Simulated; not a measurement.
# Si4S4, r2SCANh: a self-consistent calculation at fixed positions

Program: an electronic-structure code (development build), plane waves with its own PAW datasets. The cell is a known structure type with other elements put in, at an estimated volume. It was generated, and needn't be a real material. It carries a charge of +1 e.

## Input

Lengths are in Å, energies in eV and positions fractional. Keys for the starting density, mixing and convergence are left out.

```yaml
crystal:
  lattice:
    - [4.143959, 0.0, 0.0]
    - [0.0, 10.190372, 0.0]
    - [0.0, 0.0, 3.625964]
  atoms:
    - { symbol: Si, position: [0.111, 0.121, 0.25] }
    - { symbol: Si, position: [0.889, 0.879, 0.75] }
    - { symbol: Si, position: [0.611, 0.379, 0.75] }
    - { symbol: Si, position: [0.389, 0.621, 0.25] }
    - { symbol: S, position: [0.5, 0.854, 0.25] }
    - { symbol: S, position: [0.5, 0.146, 0.75] }
    - { symbol: S, position: [0.0, 0.646, 0.75] }
    - { symbol: S, position: [0.0, 0.354, 0.25] }
kpoints:
  mp_grid: { grid: [3, 1, 3], shift: [0, 0, 0] }
magnetization:
  spin_polarized: false
scf:
  occupations: { method: fermi_dirac }
hamiltonian:
  pseudopotentials: { kind: paw }
  xc: r2scanh
total_charge: 1
basis:
  ecutwfc: 500
```

## Result

The hybrid ran on the mesh above. Its free energy and density were then corrected to a 4×2×5 mesh, by adding the change that an r2SCAN run showed between the two meshes.

- Free energy: -6185.4108 eV per cell, -773.1764 eV per atom (its zero depends on the PAW datasets)
- Valence electrons: 39
- k-points at the start of the run: 4
- Spin: not polarised

Electrons near each atom are the smooth valence density's integral over a sphere (radii in Å: Si 1.40, S 1.32). The spheres may overlap, only waves up to 11 Å⁻¹ are summed, and the values aren't ionic charges.

| Atom | Electrons |
|---|---|
| Si 1 | 2.89 |
| Si 2 | 2.89 |
| Si 3 | 2.89 |
| Si 4 | 2.89 |
| S 5 | 5.27 |
| S 6 | 5.27 |
| S 7 | 5.27 |
| S 8 | 5.27 |

Long-wave Fourier components of the smooth valence density, as the integral over the cell of the density times exp(-iG·r), in electrons:

| h k l | d, Å | Re | Im |
|---|---|---|---|
| 0 2 0 | 5.095 | -4.04 | 0.00 |
| 1 1 0 | 3.839 | -4.88 | 0.00 |
| 1 -1 0 | 3.839 | -4.88 | 0.00 |
| 1 2 0 | 3.215 | -2.86 | 0.00 |
| 1 -2 0 | 3.215 | 2.86 | 0.00 |
| 0 2 1 | 2.954 | 6.14 | 0.00 |
| 0 2 -1 | 2.954 | -6.14 | 0.00 |
| 1 0 1 | 2.729 | -1.57 | 0.00 |
| 1 0 -1 | 2.729 | 1.57 | 0.00 |
| 1 1 1 | 2.636 | -7.70 | 0.00 |
| 1 1 -1 | 2.636 | 7.70 | 0.00 |
| 1 -1 1 | 2.636 | 7.70 | 0.00 |
| 1 -1 -1 | 2.636 | -7.70 | 0.00 |
| 1 3 0 | 2.627 | 6.46 | 0.00 |

This state isn't known to be the ground state.
